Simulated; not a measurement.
# In2Mg6, HSE06: a self-consistent calculation at fixed positions

Program: an electronic-structure code (development build), plane waves with its own PAW datasets. The cell is a known structure type with other elements put in, at an estimated volume. It was generated, and needn't be a real material.

## Input

Lengths are in Å, energies in eV and positions fractional. Keys for the starting density, mixing and convergence are left out.

```yaml
crystal:
  lattice:
    - [6.422769, 0.0, 0.0]
    - [-3.211384, 5.562282, 0.0]
    - [0.0, 0.0, 5.162225]
  atoms:
    - { symbol: In, position: [0.3333, 0.6667, 0.25] }
    - { symbol: In, position: [0.6666, 0.3333, 0.75] }
    - { symbol: Mg, position: [0.833, 0.666, 0.25] }
    - { symbol: Mg, position: [0.167, 0.833, 0.75] }
    - { symbol: Mg, position: [0.334, 0.167, 0.25] }
    - { symbol: Mg, position: [0.167, 0.334, 0.75] }
    - { symbol: Mg, position: [0.833, 0.167, 0.25] }
    - { symbol: Mg, position: [0.666, 0.833, 0.75] }
kpoints:
  mp_grid: { grid: [2, 2, 2], shift: [0, 0, 0] }
magnetization:
  spin_polarized: false
scf:
  occupations: { method: cold, width: 0.0367 }
hamiltonian:
  pseudopotentials: { kind: paw }
  xc: hse06
basis:
  ecutwfc: 420
```

## Result

The hybrid ran on the mesh above. Its free energy and density were then corrected to a 3×3×4 mesh, by adding the change that a PBE run showed between the two meshes.

- Free energy: -22748.7010 eV per cell, -2843.5876 eV per atom (its zero depends on the PAW datasets)
- Valence electrons: 86
- k-points at the start of the run: 6
- Spin: not polarised

Electrons near each atom are the smooth valence density's integral over a sphere (radii in Å: In 1.40, Mg 1.40). The spheres may overlap, only waves up to 11 Å⁻¹ are summed, and the values aren't ionic charges.

| Atom | Electrons |
|---|---|
| In 1 | 11.48 |
| In 2 | 11.48 |
| Mg 3 | 8.86 |
| Mg 4 | 8.86 |
| Mg 5 | 8.86 |
| Mg 6 | 8.86 |
| Mg 7 | 8.86 |
| Mg 8 | 8.86 |

Long-wave Fourier components of the smooth valence density, as the integral over the cell of the density times exp(-iG·r), in electrons:

| h k l | d, Å | Re | Im |
|---|---|---|---|
| 0 1 0 | 5.562 | -2.22 | 0.00 |
| 1 -1 0 | 5.562 | -2.22 | 0.00 |
| 1 0 0 | 5.562 | -2.22 | 0.00 |
| 0 1 1 | 3.784 | 2.18 | 0.00 |
| 0 1 -1 | 3.784 | -2.18 | 0.00 |
| 1 -1 1 | 3.784 | 2.10 | 0.00 |
| 1 -1 -1 | 3.784 | -2.10 | 0.00 |
| 1 0 1 | 3.784 | -2.10 | 0.00 |
| 1 0 -1 | 3.784 | 2.10 | 0.00 |
| 1 -2 0 | 3.211 | 1.57 | 0.01 |
| 1 1 0 | 3.211 | 1.57 | 0.01 |
| 2 -1 0 | 3.211 | 1.47 | 0.01 |
| 0 2 0 | 2.781 | -27.5 | 0.00 |
| 2 -2 0 | 2.781 | -27.5 | 0.00 |

This state isn't known to be the ground state.
